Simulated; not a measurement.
# Rb4Hg2O4, PBEsol: a self-consistent calculation at fixed positions

Program: an electronic-structure code (development build), plane waves with its own PAW datasets. The cell is a slab in vacuum. It was generated, and needn't be a real material.

## Input

Lengths are in Å, energies in eV and positions fractional. Keys for the starting density, mixing and convergence are left out.

```yaml
crystal:
  lattice:
    - [7.850516, 0.0, 0.0]
    - [1.083958, 3.980191, 0.0]
    - [0.0, 0.0, 18.946577]
  atoms:
    - { symbol: Rb, position: [0.438905, 0.264386, 0.179853] }
    - { symbol: Rb, position: [0.610484, 0.171155, 0.376549] }
    - { symbol: Rb, position: [0.672474, 0.651948, 0.043965] }
    - { symbol: Rb, position: [0.805868, 0.630176, 0.238471] }
    - { symbol: Hg, position: [0.067729, 0.964759, 0.09963] }
    - { symbol: Hg, position: [0.20714, 0.909729, 0.309077] }
    - { symbol: O, position: [0.827132, 0.053967, 0.133491] }
    - { symbol: O, position: [0.963492, 0.000767, 0.335732] }
    - { symbol: O, position: [0.330352, 0.867749, 0.079053] }
    - { symbol: O, position: [0.48222, 0.752051, 0.285906] }
kpoints:
  mp_grid: { grid: [3, 5, 1], shift: [0.0, 0.0, 0.0] }
magnetization:
  spin_polarized: false
scf:
  occupations: { method: fermi_dirac }
  lower_state_search: "off"
hamiltonian:
  pseudopotentials: { kind: paw }
  xc: pbesol
basis:
  ecutwfc: 420
```

## Result

- Free energy: -42446.0653 eV per cell, -4244.6065 eV per atom (its zero depends on the PAW datasets)
- Energy extrapolated to zero smearing: -42446.0652 eV per cell
- Valence electrons: 100
- k-points at the start of the run: 8
- Spin: not polarised

Electrons near each atom are the smooth valence density's integral over a sphere (radii in Å: Rb 1.40, Hg 1.40, O 0.95). The spheres may overlap, only waves up to 11 Å⁻¹ are summed, and the values aren't ionic charges.

| Atom | Electrons |
|---|---|
| Rb 1 | 7.49 |
| Rb 2 | 7.47 |
| Rb 3 | 7.47 |
| Rb 4 | 7.50 |
| Hg 5 | 18.84 |
| Hg 6 | 18.79 |
| O 7 | 5.59 |
| O 8 | 5.55 |
| O 9 | 5.51 |
| O 10 | 5.51 |

Long-wave Fourier components of the smooth valence density, as its integral over the cell times exp(-iG·r), in electrons:

| h k l | d, Å | Re | Im |
|---|---|---|---|
| 0 0 1 | 18.947 | 20.3 | -73.6 |
| 0 0 2 | 9.473 | -19.8 | -11.9 |
| 1 0 0 | 7.575 | 7.49 | -8.68 |
| 1 0 1 | 7.033 | -1.89 | -4.52 |
| 1 0 -1 | 7.033 | 16.0 | 6.10 |
| 0 0 3 | 6.316 | 17.2 | -15.9 |
| 1 0 2 | 5.916 | 3.46 | -1.64 |
| 1 0 -2 | 5.916 | -0.98 | 15.7 |
| 1 0 3 | 4.851 | -0.21 | -17.4 |
| 1 0 -3 | 4.851 | -2.10 | 1.24 |
| 0 0 4 | 4.737 | -17.6 | -36.3 |
| 1 0 4 | 4.016 | -30.1 | -7.71 |
| 1 0 -4 | 4.016 | 5.78 | 15.8 |
| 1 1 0 | 3.980 | 28.8 | -15.0 |

This state isn't known to be the ground state.
